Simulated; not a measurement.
# Ag2Be4, r2SCAN: a self-consistent calculation at fixed positions

Program: an electronic-structure code (development build), plane waves with its own PAW datasets. The cell is strained, with displaced atoms. It was generated, and needn't be a real material.

## Input

Lengths are in Å, energies in eV and positions fractional. Keys for the starting density, mixing and convergence are left out.

```yaml
crystal:
  lattice:
    - [0.030206, 2.935746, 3.083603]
    - [3.295462, -0.12543, 3.239239]
    - [3.224607, 3.020528, -0.054575]
  atoms:
    - { symbol: Ag, position: [0.030509, 0.934517, 0.018859] }
    - { symbol: Ag, position: [0.267774, 0.290903, 0.217101] }
    - { symbol: Be, position: [0.620319, 0.622572, 0.652364] }
    - { symbol: Be, position: [0.15789, 0.614893, 0.638164] }
    - { symbol: Be, position: [0.591828, 0.625497, 0.102243] }
    - { symbol: Be, position: [0.625561, 0.150711, 0.630511] }
kpoints:
  mp_grid: { grid: [5, 5, 5], shift: [0.5, 0.5, 0.0] }
magnetization:
  spin_polarized: false
scf:
  occupations: { method: fermi_dirac, width: 0.0558 }
  lower_state_search: "off"
hamiltonian:
  pseudopotentials: { kind: paw }
  xc: r2scan
basis:
  ecutwfc: 500
```

## Result

- Free energy: -15579.6282 eV per cell, -2596.6047 eV per atom (its zero depends on the PAW datasets)
- Energy extrapolated to zero smearing: -15579.6228 eV per cell
- Valence electrons: 46
- k-points at the start of the run: 63
- Spin: not polarised

Electrons near each atom are the smooth valence density's integral over a sphere (radii in Å: Ag 1.40, Be 1.31). The spheres may overlap, only waves up to 11 Å⁻¹ are summed, and the values aren't ionic charges.

| Atom | Electrons |
|---|---|
| Ag 1 | 18.51 |
| Ag 2 | 18.50 |
| Be 3 | 2.33 |
| Be 4 | 2.31 |
| Be 5 | 2.44 |
| Be 6 | 2.12 |

Long-wave Fourier components of the smooth valence density, as its integral over the cell times exp(-iG·r), in electrons:

| h k l | d, Å | Re | Im |
|---|---|---|---|
| 0 1 0 | 3.779 | 8.01 | -6.98 |
| 0 0 1 | 3.672 | 16.1 | -14.1 |
| 1 1 1 | 3.577 | 15.2 | 14.1 |
| 1 0 0 | 3.536 | 10.7 | -15.7 |
| 0 1 1 | 3.244 | -0.65 | 4.48 |
| 1 1 0 | 3.182 | 1.00 | 7.58 |
| 1 0 1 | 3.036 | -0.71 | -5.15 |
| 1 2 1 | 2.307 | 17.8 | 0.99 |
| 0 1 -1 | 2.274 | 17.2 | 0.74 |
| 1 0 -1 | 2.237 | 18.7 | -3.62 |
| 1 -1 0 | 2.229 | 17.4 | -3.97 |
| 1 1 2 | 2.204 | 18.9 | 0.12 |
| 2 1 1 | 2.126 | 17.7 | -3.14 |
| 0 2 1 | 1.976 | 8.70 | 13.1 |

This state isn't known to be the ground state.
